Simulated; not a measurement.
# Ga14Sb2, r2SCAN: a self-consistent calculation at fixed positions

Program: an electronic-structure code (development build), plane waves with its own PAW datasets. The cell is a known structure type with other elements put in, at an estimated volume. It was generated, and needn't be a real material.

## Input

Lengths are in Å, energies in eV and positions fractional. Keys for the starting density, mixing and convergence are left out.

```yaml
crystal:
  lattice:
    - [6.364322, 0.0, 0.0]
    - [-3.182161, 5.511667, 0.0]
    - [-3.182161, 1.837222, 9.307745]
  atoms:
    - { symbol: Ga, position: [0.4602, 0.5398, 0.3806] }
    - { symbol: Ga, position: [0.5398, 0.4602, 0.6194] }
    - { symbol: Ga, position: [0.2174, 0.7826, 0.2322] }
    - { symbol: Ga, position: [0.2174, 0.2026, 0.2322] }
    - { symbol: Ga, position: [0.7974, 0.7826, 0.2322] }
    - { symbol: Ga, position: [0.7826, 0.2174, 0.7678] }
    - { symbol: Ga, position: [0.2026, 0.2174, 0.7678] }
    - { symbol: Ga, position: [0.7826, 0.7974, 0.7678] }
    - { symbol: Ga, position: [0.8118, 0.1882, 0.0504] }
    - { symbol: Ga, position: [0.8118, 0.5732, 0.0504] }
    - { symbol: Ga, position: [0.4268, 0.1882, 0.0504] }
    - { symbol: Ga, position: [0.1882, 0.8118, 0.9496] }
    - { symbol: Ga, position: [0.5732, 0.8118, 0.9496] }
    - { symbol: Ga, position: [0.1882, 0.4268, 0.9496] }
    - { symbol: Sb, position: [0.8047, 0.1953, 0.4141] }
    - { symbol: Sb, position: [0.1953, 0.8047, 0.5859] }
kpoints:
  mp_grid: { grid: [4, 4, 2], shift: [0.5, 0.5, 0.0] }
magnetization:
  spin_polarized: false
scf:
  occupations: { method: fermi_dirac }
  lower_state_search: "off"
hamiltonian:
  pseudopotentials: { kind: paw }
  xc: r2scan
basis:
  ecutwfc: 500
```

## Result

- Free energy: -66057.6638 eV per cell, -4128.6040 eV per atom (its zero depends on the PAW datasets)
- Energy extrapolated to zero smearing: -66057.5519 eV per cell
- Valence electrons: 212
- k-points at the start of the run: 12
- Spin: not polarised

Electrons near each atom are the smooth valence density's integral over a sphere (radii in Å: Ga 1.40, Sb 1.40). The spheres may overlap, only waves up to 11 Å⁻¹ are summed, and the values aren't ionic charges.

| Atom | Electrons |
|---|---|
| Ga 1 | 12.21 |
| Ga 2 | 12.21 |
| Ga 3 | 12.08 |
| Ga 4 | 12.08 |
| Ga 5 | 12.08 |
| Ga 6 | 12.08 |
| Ga 7 | 12.08 |
| Ga 8 | 12.08 |
| Ga 9 | 12.36 |
| Ga 10 | 12.36 |
| Ga 11 | 12.36 |
| Ga 12 | 12.36 |
| Ga 13 | 12.36 |
| Ga 14 | 12.36 |
| Sb 15 | 12.78 |
| Sb 16 | 12.78 |

Long-wave Fourier components of the smooth valence density, as its integral over the cell times exp(-iG·r), in electrons:

| h k l | d, Å | Re | Im |
|---|---|---|---|
| 0 0 1 | 9.308 | 36.7 | 0.00 |
| 1 0 0 | 5.407 | -1.00 | 0.00 |
| 1 -1 -1 | 5.407 | -0.99 | 0.00 |
| 0 1 0 | 5.407 | -1.00 | 0.00 |
| 0 1 1 | 5.127 | 12.4 | 0.00 |
| 1 0 -1 | 5.127 | 12.4 | 0.00 |
| 1 -1 0 | 5.127 | 12.4 | 0.00 |
| 0 0 2 | 4.654 | 1.40 | 0.00 |
| 1 -1 -2 | 4.326 | 2.86 | 0.00 |
| 0 1 -1 | 4.326 | 2.86 | 0.00 |
| 1 0 1 | 4.326 | 2.86 | 0.00 |
| 0 1 2 | 3.923 | -14.4 | 0.00 |
| 1 0 -2 | 3.923 | -14.4 | 0.00 |
| 1 -1 1 | 3.923 | -14.3 | 0.00 |

This state isn't known to be the ground state.
